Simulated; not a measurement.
# MgW2Be2, HSE06: a self-consistent calculation at fixed positions

Program: an electronic-structure code (development build), plane waves with its own PAW datasets. The cell is a known structure type with other elements put in, at an estimated volume. It was generated, and needn't be a real material.

## Input

Lengths are in Å, energies in eV and positions fractional. Keys for the starting density, mixing and convergence are left out.

```yaml
crystal:
  lattice:
    - [1.626909, 2.817883, 0.0]
    - [-1.626909, 2.817883, 0.0]
    - [0.0, 0.0, 5.601943]
  atoms:
    - { symbol: Mg, position: [0.0, 0.0, 0.0] }
    - { symbol: W, position: [0.33333, 0.33334, 0.2759] }
    - { symbol: W, position: [0.66667, 0.66666, 0.7241] }
    - { symbol: Be, position: [0.33333, 0.33334, 0.622] }
    - { symbol: Be, position: [0.66667, 0.66666, 0.378] }
kpoints:
  mp_grid: { grid: [4, 4, 2], shift: [0, 0, 0] }
magnetization:
  spin_polarized: false
scf:
  occupations: { method: cold, width: 0.1672 }
hamiltonian:
  pseudopotentials: { kind: paw }
  xc: hse06
basis:
  ecutwfc: 420
```

## Result

The hybrid ran on the mesh above. Its free energy and density were then corrected to a 6×6×3 mesh, by adding the change that a PBE run showed between the two meshes.

- Free energy: -22866.6994 eV per cell, -4573.3399 eV per atom (its zero depends on the PAW datasets)
- Valence electrons: 42
- k-points at the start of the run: 8
- Spin: not polarised

Electrons near each atom are the smooth valence density's integral over a sphere (radii in Å: Mg 1.40, W 1.40, Be 1.31). The spheres may overlap, only waves up to 11 Å⁻¹ are summed, and the values aren't ionic charges.

| Atom | Electrons |
|---|---|
| Mg 1 | 10.30 |
| W 2 | 13.35 |
| W 3 | 13.35 |
| Be 4 | 4.87 |
| Be 5 | 4.87 |

Long-wave Fourier components of the smooth valence density, as its integral over the cell times exp(-iG·r), in electrons:

| h k l | d, Å | Re | Im |
|---|---|---|---|
| 0 0 1 | 5.602 | 2.90 | 0.00 |
| 0 1 0 | 2.818 | -0.54 | 0.00 |
| 1 1 0 | 2.818 | -0.54 | 0.00 |
| 1 0 0 | 2.818 | -0.54 | 0.00 |
| 0 0 2 | 2.801 | -6.00 | 0.00 |
| 0 1 1 | 2.517 | -1.63 | 0.00 |
| 0 1 -1 | 2.517 | 17.3 | 0.00 |
| 1 1 1 | 2.517 | 17.3 | 0.00 |
| 1 1 -1 | 2.517 | -1.63 | 0.00 |
| 1 0 1 | 2.517 | -1.63 | 0.00 |
| 1 0 -1 | 2.517 | 17.3 | 0.00 |
| 0 1 2 | 1.986 | 11.3 | 0.00 |
| 0 1 -2 | 1.986 | 7.32 | 0.00 |
| 1 1 2 | 1.986 | 7.32 | 0.00 |

This state isn't known to be the ground state.
